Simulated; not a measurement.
# H8Cl2N4Zn, PBE: a self-consistent calculation at fixed positions

Program: an electronic-structure code (development build), plane waves with its own PAW datasets. The cell is strained, with displaced atoms. It was generated, and needn't be a real material.

## Input

Lengths are in Å, energies in eV and positions fractional. Keys for the starting density, mixing and convergence are left out.

```yaml
crystal:
  lattice:
    - [4.441894, 3.849235, -0.032779]
    - [4.479593, -3.892027, 0.063948]
    - [1.083557, 0.043335, -4.181275]
  atoms:
    - { symbol: H, position: [0.334371, 0.997677, 0.475217] }
    - { symbol: H, position: [6.0e-06, 0.682721, 0.529528] }
    - { symbol: H, position: [0.677517, 0.004822, 0.543416] }
    - { symbol: H, position: [0.999196, 0.319571, 0.462412] }
    - { symbol: Cl, position: [0.28792, 0.281993, 0.994738] }
    - { symbol: Cl, position: [0.717919, 0.712352, 0.993913] }
    - { symbol: "N", position: [0.237979, 0.850208, 0.623649] }
    - { symbol: "N", position: [0.143093, 0.764115, 0.376389] }
    - { symbol: "N", position: [0.758218, 0.142863, 0.381416] }
    - { symbol: "N", position: [0.84582, 0.230855, 0.633236] }
    - { symbol: H, position: [0.383316, 0.733049, 0.672492] }
    - { symbol: H, position: [0.267166, 0.614743, 0.33647] }
    - { symbol: H, position: [0.615288, 0.263084, 0.336388] }
    - { symbol: H, position: [0.737534, 0.38446, 0.663055] }
    - { symbol: Zn, position: [0.002088, 0.000609, 0.993581] }
kpoints:
  mp_grid: { grid: [3, 3, 4], shift: [0.5, 0.0, 0.5] }
magnetization:
  spin_polarized: false
scf:
  occupations: { method: fermi_dirac }
  lower_state_search: "off"
hamiltonian:
  pseudopotentials: { kind: paw }
  xc: pbe
basis:
  ecutwfc: 420
```

## Result

- Free energy: -7145.2296 eV per cell, -476.3486 eV per atom (its zero depends on the PAW datasets)
- Energy extrapolated to zero smearing: -7145.2296 eV per cell
- Valence electrons: 54
- k-points at the start of the run: 18
- Spin: not polarised

Electrons near each atom are the smooth valence density's integral over a sphere (radii in Å: H 0.66, Cl 1.28, N 1.02, Zn 1.40). The spheres may overlap, only waves up to 11 Å⁻¹ are summed, and the values aren't ionic charges.

| Atom | Electrons |
|---|---|
| H 1 | 0.77 |
| H 2 | 0.87 |
| H 3 | 0.87 |
| H 4 | 0.74 |
| Cl 5 | 6.21 |
| Cl 6 | 6.22 |
| N 7 | 5.30 |
| N 8 | 5.32 |
| N 9 | 5.35 |
| N 10 | 5.29 |
| H 11 | 0.90 |
| H 12 | 0.86 |
| H 13 | 0.91 |
| H 14 | 0.91 |
| Zn 15 | 11.34 |

Long-wave Fourier components of the smooth valence density, as its integral over the cell times exp(-iG·r), in electrons:

| h k l | d, Å | Re | Im |
|---|---|---|---|
| 0 1 0 | 5.810 | 14.1 | 0.03 |
| 1 0 0 | 5.722 | 13.5 | 0.13 |
| 1 1 0 | 4.322 | 15.3 | 0.46 |
| 0 0 1 | 4.184 | 4.28 | 1.07 |
| 1 -1 0 | 3.870 | 4.24 | -0.44 |
| 1 0 1 | 3.715 | 3.91 | 0.07 |
| 0 1 1 | 3.663 | 3.91 | 0.22 |
| 1 1 1 | 3.465 | -0.63 | -0.16 |
| 0 1 -1 | 3.179 | 2.60 | -0.59 |
| 1 0 -1 | 3.118 | 3.42 | -0.43 |
| 0 2 0 | 2.905 | -6.56 | -0.59 |
| 1 -1 1 | 2.876 | 23.0 | 0.07 |
| 2 0 0 | 2.861 | -6.54 | -0.22 |
| 1 -1 -1 | 2.808 | 22.9 | -0.52 |

This state isn't known to be the ground state.
